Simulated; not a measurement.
# Au4Ni8, PBE: a self-consistent calculation at fixed positions

Program: an electronic-structure code (development build), plane waves with its own PAW datasets. The cell is a known structure type with other elements put in, then strained and with its atoms displaced. It was generated, and needn't be a real material.

## Input

Lengths are in Å, energies in eV and positions fractional. Keys for the starting density, mixing and convergence are left out.

```yaml
crystal:
  lattice:
    - [-0.061942, 4.630762, 0.068029]
    - [-0.135354, -2.199553, 7.741855]
    - [3.951829, 2.261547, -0.050886]
  atoms:
    - { symbol: Au, position: [0.130725, 0.254838, 0.998968] }
    - { symbol: Au, position: [0.863711, 0.746948, 0.008254] }
    - { symbol: Au, position: [0.129427, 0.251814, 0.517596] }
    - { symbol: Au, position: [0.385331, 0.743288, 0.480664] }
    - { symbol: Ni, position: [0.42391, 0.837576, 0.001373] }
    - { symbol: Ni, position: [0.573797, 0.170127, 0.007457] }
    - { symbol: Ni, position: [0.812416, 0.659501, 0.486109] }
    - { symbol: Ni, position: [0.687773, 0.343944, 0.490911] }
    - { symbol: Ni, position: [0.825677, 0.998046, 0.340751] }
    - { symbol: Ni, position: [0.15926, 0.012512, 0.668418] }
    - { symbol: Ni, position: [0.426819, 0.508035, 0.158555] }
    - { symbol: Ni, position: [0.089099, 0.501714, 0.822211] }
kpoints:
  mp_grid: { grid: [5, 3, 5], shift: [0.0, 0.5, 0.0] }
magnetization:
  spin_polarized: false
scf:
  occupations: { method: fermi_dirac }
  lower_state_search: "off"
hamiltonian:
  pseudopotentials: { kind: paw }
  xc: pbe
basis:
  ecutwfc: 420
```

## Result

- Free energy: -99299.2385 eV per cell, -8274.9365 eV per atom (its zero depends on the PAW datasets)
- Energy extrapolated to zero smearing: -99298.9217 eV per cell
- Valence electrons: 220
- k-points at the start of the run: 38
- Spin: not polarised

Electrons near each atom are the smooth valence density's integral over a sphere (radii in Å: Au 1.40, Ni 1.38). The spheres may overlap, only waves up to 11 Å⁻¹ are summed, and the values aren't ionic charges.

| Atom | Electrons |
|---|---|
| Au 1 | 19.10 |
| Au 2 | 19.02 |
| Au 3 | 19.15 |
| Au 4 | 19.08 |
| Ni 5 | 18.00 |
| Ni 6 | 18.00 |
| Ni 7 | 18.15 |
| Ni 8 | 17.98 |
| Ni 9 | 18.01 |
| Ni 10 | 18.25 |
| Ni 11 | 18.30 |
| Ni 12 | 18.33 |

Long-wave Fourier components of the smooth valence density, as its integral over the cell times exp(-iG·r), in electrons:

| h k l | d, Å | Re | Im |
|---|---|---|---|
| 0 1 0 | 7.768 | -3.40 | -0.31 |
| 0 0 1 | 3.979 | -0.49 | -2.49 |
| 1 0 0 | 3.961 | 5.36 | -5.49 |
| 0 2 0 | 3.884 | -22.8 | -3.41 |
| 1 -1 0 | 3.872 | 13.0 | 11.9 |
| 1 0 1 | 3.837 | 9.97 | 9.93 |
| 1 -1 1 | 3.831 | 5.01 | -8.21 |
| 0 1 -1 | 3.604 | -4.11 | 0.13 |
| 0 1 1 | 3.482 | 6.60 | 0.79 |
| 1 1 0 | 3.263 | -7.05 | -9.51 |
| 1 1 1 | 3.149 | -4.62 | 5.54 |
| 1 -2 1 | 3.138 | -7.87 | -2.43 |
| 1 -2 0 | 3.119 | 1.70 | 2.00 |
| 0 2 -1 | 2.840 | -3.57 | -1.57 |

This state isn't known to be the ground state.
